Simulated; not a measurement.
# NbS, r2SCAN with spin-orbit coupling: a self-consistent calculation at fixed positions

Program: an electronic-structure code (development build), plane waves with its own PAW datasets. The cell is a known structure type with other elements put in, then strained and with its atoms displaced. It was generated, and needn't be a real material.

## Input

Lengths are in Å, energies in eV and positions fractional. Keys for the starting density, mixing and convergence are left out.

```yaml
crystal:
  lattice:
    - [-0.002761, 2.643591, 2.730591]
    - [2.588088, 0.017744, 2.710086]
    - [2.568825, 2.603823, 0.037007]
  atoms:
    - { symbol: Nb, position: [0.026004, 0.015767, 0.91754], spin: 1, spin_axis: [0.70227, 0.71184, 0.01012] }
    - { symbol: S, position: [0.490032, 0.52633, 0.50876] }
kpoints:
  mp_grid: { grid: [6, 6, 6], shift: [0.5, 0.0, 0.0] }
magnetization:
  noncollinear: true
  spin_orbit: true
scf:
  occupations: { method: fermi_dirac }
hamiltonian:
  pseudopotentials: { kind: paw_fr }
  xc: r2scan
basis:
  ecutwfc: 500
```

## Result

- Free energy: -5464.6576 eV per cell, -2732.3288 eV per atom (its zero depends on the PAW datasets)
- Energy extrapolated to zero smearing: -5464.6210 eV per cell
- Valence electrons: 19
- k-points at the start of the run: 216
- Spin: spinor wavefunctions, with every site's spin moment under 0.01 μB

Electrons near each atom are the smooth valence density's integral over a sphere (radii in Å: Nb 1.40, S 1.32). The spheres may overlap, only waves up to 11 Å⁻¹ are summed, and the values aren't ionic charges.

| Atom | Electrons |
|---|---|
| Nb 1 | 11.30 |
| S 2 | 5.66 |

Long-wave Fourier components of the smooth valence density, as the integral over the cell of the density times exp(-iG·r), in electrons:

| h k l | d, Å | Re | Im |
|---|---|---|---|
| 1 0 0 | 3.062 | 4.11 | -1.34 |
| 1 1 1 | 3.056 | 3.99 | 2.25 |
| 0 1 0 | 3.031 | 4.17 | -0.22 |
| 0 0 1 | 3.001 | 3.21 | 3.59 |
| 1 1 0 | 2.701 | 7.90 | -1.78 |
| 1 0 1 | 2.614 | 7.32 | 2.01 |
| 0 1 1 | 2.580 | 6.94 | 1.88 |
| 2 1 1 | 1.899 | 3.99 | 0.25 |
| 1 2 1 | 1.872 | 3.73 | 0.31 |
| 1 0 -1 | 1.860 | 3.02 | -1.94 |
| 0 1 -1 | 1.859 | 3.17 | -1.91 |
| 1 -1 0 | 1.844 | 3.60 | -0.07 |
| 1 1 2 | 1.828 | 2.65 | 2.02 |
| 2 2 1 | 1.628 | 2.22 | 0.10 |

This state isn't known to be the ground state.
